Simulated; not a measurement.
# Cu2Al2S4, r2SCAN +U: a self-consistent calculation at fixed positions

Program: an electronic-structure code (development build), plane waves with its own PAW datasets. The cell is strained, with displaced atoms. It was generated, and needn't be a real material.

## Input

Lengths are in Å, energies in eV and positions fractional. Keys for the starting density, mixing and convergence are left out.

```yaml
crystal:
  lattice:
    - [-0.079239, 5.31207, 0.048652]
    - [5.370371, -0.079239, -0.036489]
    - [2.681291, 2.568782, -5.219092]
  atoms:
    - { symbol: Cu, position: [0.970245, 0.021365, 0.027112] }
    - { symbol: Cu, position: [0.759246, 0.217261, 0.533245] }
    - { symbol: Al, position: [0.526171, 0.477503, 0.034642] }
    - { symbol: Al, position: [0.230249, 0.744671, 0.539331] }
    - { symbol: S, position: [0.356763, 0.408977, 0.757531] }
    - { symbol: S, position: [0.641651, 0.167191, 0.238116] }
    - { symbol: S, position: [0.863054, 0.850346, 0.745326] }
    - { symbol: S, position: [0.183769, 0.607785, 0.257829] }
kpoints:
  mp_grid: { grid: [4, 4, 4], shift: [0.5, 0.5, 0.0] }
magnetization:
  spin_polarized: true
scf:
  occupations: { method: methfessel_paxton, width: 0.0402 }
hamiltonian:
  pseudopotentials: { kind: paw }
  xc: r2scan
  hubbard:
    projectors: all-electron-ortho-atomic
    sites: [{ species: Cu, l: d, u: 6.26, j: 0.75 }]
basis:
  ecutwfc: 500
```

## Result

- Free energy: -17971.5062 eV per cell, -2246.4383 eV per atom (its zero depends on the PAW datasets)
- Energy extrapolated to zero smearing: -17971.5062 eV per cell
- Valence electrons: 68
- k-points at the start of the run: 32
- Spin: collinear, with every site's spin moment under 0.01 μB

Electrons near each atom are the smooth valence density's integral over a sphere (radii in Å: Cu 1.40, Al 1.40, S 1.32). The spheres may overlap, only waves up to 11 Å⁻¹ are summed, and the values aren't ionic charges.

| Atom | Electrons |
|---|---|
| Cu 1 | 18.60 |
| Cu 2 | 18.73 |
| Al 3 | 3.04 |
| Al 4 | 2.62 |
| S 5 | 5.57 |
| S 6 | 5.77 |
| S 7 | 5.75 |
| S 8 | 5.53 |

Long-wave Fourier components of the smooth valence density, as the integral over the cell of the density times exp(-iG·r), in electrons:

| h k l | d, Å | Re | Im |
|---|---|---|---|
| 0 0 1 | 5.224 | 0.37 | 0.69 |
| 0 1 1 | 4.801 | 12.3 | 10.1 |
| 1 0 0 | 4.768 | 15.5 | 18.1 |
| 0 1 0 | 4.749 | 16.3 | -17.5 |
| 1 0 1 | 4.699 | 10.3 | -12.8 |
| 1 -1 0 | 3.832 | -0.02 | 10.9 |
| 1 1 1 | 3.721 | -0.23 | -3.62 |
| 1 -1 -1 | 3.123 | 28.7 | -4.67 |
| 1 -1 1 | 3.057 | 28.6 | 5.62 |
| 1 1 0 | 3.035 | 31.5 | 13.6 |
| 1 1 2 | 3.026 | 27.8 | -18.9 |
| 0 1 2 | 2.940 | 10.8 | -21.2 |
| 1 0 -1 | 2.937 | 15.2 | -9.55 |
| 0 1 -1 | 2.904 | 9.84 | 12.8 |

This state isn't known to be the ground state.
